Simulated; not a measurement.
# Eu2In2Au2, PBE: a self-consistent calculation at fixed positions

Program: an electronic-structure code (development build), plane waves with its own PAW datasets. The cell is a known structure type with other elements put in, then strained and with its atoms displaced. It was generated, and needn't be a real material.

## Input

Lengths are in Å, energies in eV and positions fractional. Keys for the starting density, mixing and convergence are left out.

```yaml
crystal:
  lattice:
    - [2.431873, 4.129113, -0.103921]
    - [-2.409167, 4.116003, -0.194951]
    - [0.14859, -0.281665, 7.760589]
  atoms:
    - { symbol: Eu, position: [0.047294, 0.931777, 0.026646] }
    - { symbol: Eu, position: [0.039345, 0.966865, 0.521278] }
    - { symbol: In, position: [0.685676, 0.689067, 0.837911] }
    - { symbol: In, position: [0.402753, 0.298622, 0.309599] }
    - { symbol: Au, position: [0.719038, 0.668867, 0.212187] }
    - { symbol: Au, position: [0.323307, 0.348793, 0.735237] }
kpoints:
  mp_grid: { grid: [4, 4, 3], shift: [0.0, 0.5, 0.0] }
magnetization:
  spin_polarized: false
scf:
  occupations: { method: fermi_dirac }
  lower_state_search: "off"
hamiltonian:
  pseudopotentials: { kind: paw }
  xc: pbe
basis:
  ecutwfc: 420
```

## Result

- Free energy: -55017.3145 eV per cell, -9169.5524 eV per atom (its zero depends on the PAW datasets)
- Energy extrapolated to zero smearing: -55016.4522 eV per cell
- Valence electrons: 98
- k-points at the start of the run: 24
- Spin: not polarised

Electrons near each atom are the smooth valence density's integral over a sphere (radii in Å: Eu 1.40, In 1.40, Au 1.40). The spheres may overlap, only waves up to 11 Å⁻¹ are summed, and the values aren't ionic charges.

| Atom | Electrons |
|---|---|
| Eu 1 | 14.79 |
| Eu 2 | 14.70 |
| In 3 | 11.58 |
| In 4 | 11.54 |
| Au 5 | 17.89 |
| Au 6 | 17.83 |

Long-wave Fourier components of the smooth valence density, as its integral over the cell times exp(-iG·r), in electrons:

| h k l | d, Å | Re | Im |
|---|---|---|---|
| 0 0 1 | 7.741 | 4.32 | -1.03 |
| 1 0 0 | 4.185 | 2.51 | -2.01 |
| 0 1 0 | 4.157 | 0.83 | 8.25 |
| 1 1 0 | 4.114 | -3.48 | 6.95 |
| 0 0 2 | 3.870 | -14.9 | -1.53 |
| 0 1 -1 | 3.773 | -10.8 | 15.8 |
| 1 1 -1 | 3.748 | 2.81 | -8.29 |
| 1 0 -1 | 3.687 | -12.9 | 9.95 |
| 1 0 1 | 3.675 | 14.0 | 9.86 |
| 0 1 1 | 3.561 | 5.80 | 11.3 |
| 1 1 1 | 3.528 | -11.1 | -6.98 |
| 0 1 -2 | 2.937 | 28.0 | 13.4 |
| 1 1 -2 | 2.927 | 36.2 | 1.38 |
| 1 0 -2 | 2.847 | 30.6 | 5.35 |

This state isn't known to be the ground state.
